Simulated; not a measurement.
# Be4Cl4W4, r2SCAN: a self-consistent calculation at fixed positions

Program: an electronic-structure code (development build), plane waves with its own PAW datasets. The cell is disordered. It was generated, and needn't be a real material.

## Input

Lengths are in Å, energies in eV and positions fractional. Keys for the starting density, mixing and convergence are left out.

```yaml
crystal:
  lattice:
    - [5.251915, -0.309858, -1.509557]
    - [-1.011182, 6.598346, -0.078494]
    - [-0.771461, -0.651724, 6.222565]
  atoms:
    - { symbol: Be, position: [0.526279, 0.172089, 0.171053] }
    - { symbol: Be, position: [0.295598, 0.014056, 0.668133] }
    - { symbol: Be, position: [0.059164, 0.492752, 0.587556] }
    - { symbol: Be, position: [0.687426, 0.532321, 0.638695] }
    - { symbol: Cl, position: [0.393929, 0.510689, 0.260451] }
    - { symbol: Cl, position: [0.607661, 0.821786, 0.792864] }
    - { symbol: Cl, position: [0.242538, 0.322426, 0.882933] }
    - { symbol: Cl, position: [0.709424, 0.208071, 0.712825] }
    - { symbol: W, position: [0.002454, 0.127187, 0.137422] }
    - { symbol: W, position: [0.78131, 0.521903, 0.091143] }
    - { symbol: W, position: [0.752525, 0.891581, 0.43694] }
    - { symbol: W, position: [0.229877, 0.781289, 0.973172] }
kpoints:
  mp_grid: { grid: [4, 3, 3], shift: [0.5, 0.5, 0.5] }
magnetization:
  spin_polarized: false
scf:
  occupations: { method: gaussian, width: 0.0447 }
  lower_state_search: "off"
hamiltonian:
  pseudopotentials: { kind: paw }
  xc: r2scan
basis:
  ecutwfc: 500
```

## Result

- Free energy: -46279.8122 eV per cell, -3856.6510 eV per atom (its zero depends on the PAW datasets)
- Energy extrapolated to zero smearing: -46279.8056 eV per cell
- Valence electrons: 92
- k-points at the start of the run: 18
- Spin: not polarised

Electrons near each atom are the smooth valence density's integral over a sphere (radii in Å: Be 1.31, Cl 1.28, W 1.40). The spheres may overlap, only waves up to 11 Å⁻¹ are summed, and the values aren't ionic charges.

| Atom | Electrons |
|---|---|
| Be 1 | 1.72 |
| Be 2 | 1.63 |
| Be 3 | 1.50 |
| Be 4 | 1.82 |
| Cl 5 | 6.40 |
| Cl 6 | 6.36 |
| Cl 7 | 6.44 |
| Cl 8 | 6.38 |
| W 9 | 11.98 |
| W 10 | 12.06 |
| W 11 | 12.02 |
| W 12 | 12.08 |

Long-wave Fourier components of the smooth valence density, as its integral over the cell times exp(-iG·r), in electrons:

| h k l | d, Å | Re | Im |
|---|---|---|---|
| 0 1 0 | 6.425 | 3.07 | 5.86 |
| 0 0 1 | 5.716 | 19.9 | -6.73 |
| 1 0 0 | 4.887 | 4.42 | 10.0 |
| 1 0 -1 | 4.826 | 4.09 | -6.28 |
| 0 1 -1 | 4.739 | -7.87 | -4.59 |
| 1 -1 0 | 4.479 | 6.32 | 9.56 |
| 1 -1 -1 | 4.042 | -7.56 | 2.13 |
| 0 1 1 | 3.918 | -9.36 | 1.82 |
| 1 1 -1 | 3.698 | 14.6 | -11.2 |
| 1 1 0 | 3.485 | 4.63 | -4.41 |
| 0 2 0 | 3.213 | -1.00 | 3.41 |
| 1 -1 1 | 3.167 | -4.44 | -18.7 |
| 1 0 1 | 3.131 | 9.38 | -17.5 |
| 1 0 -2 | 3.083 | -0.96 | 7.21 |

This state isn't known to be the ground state.
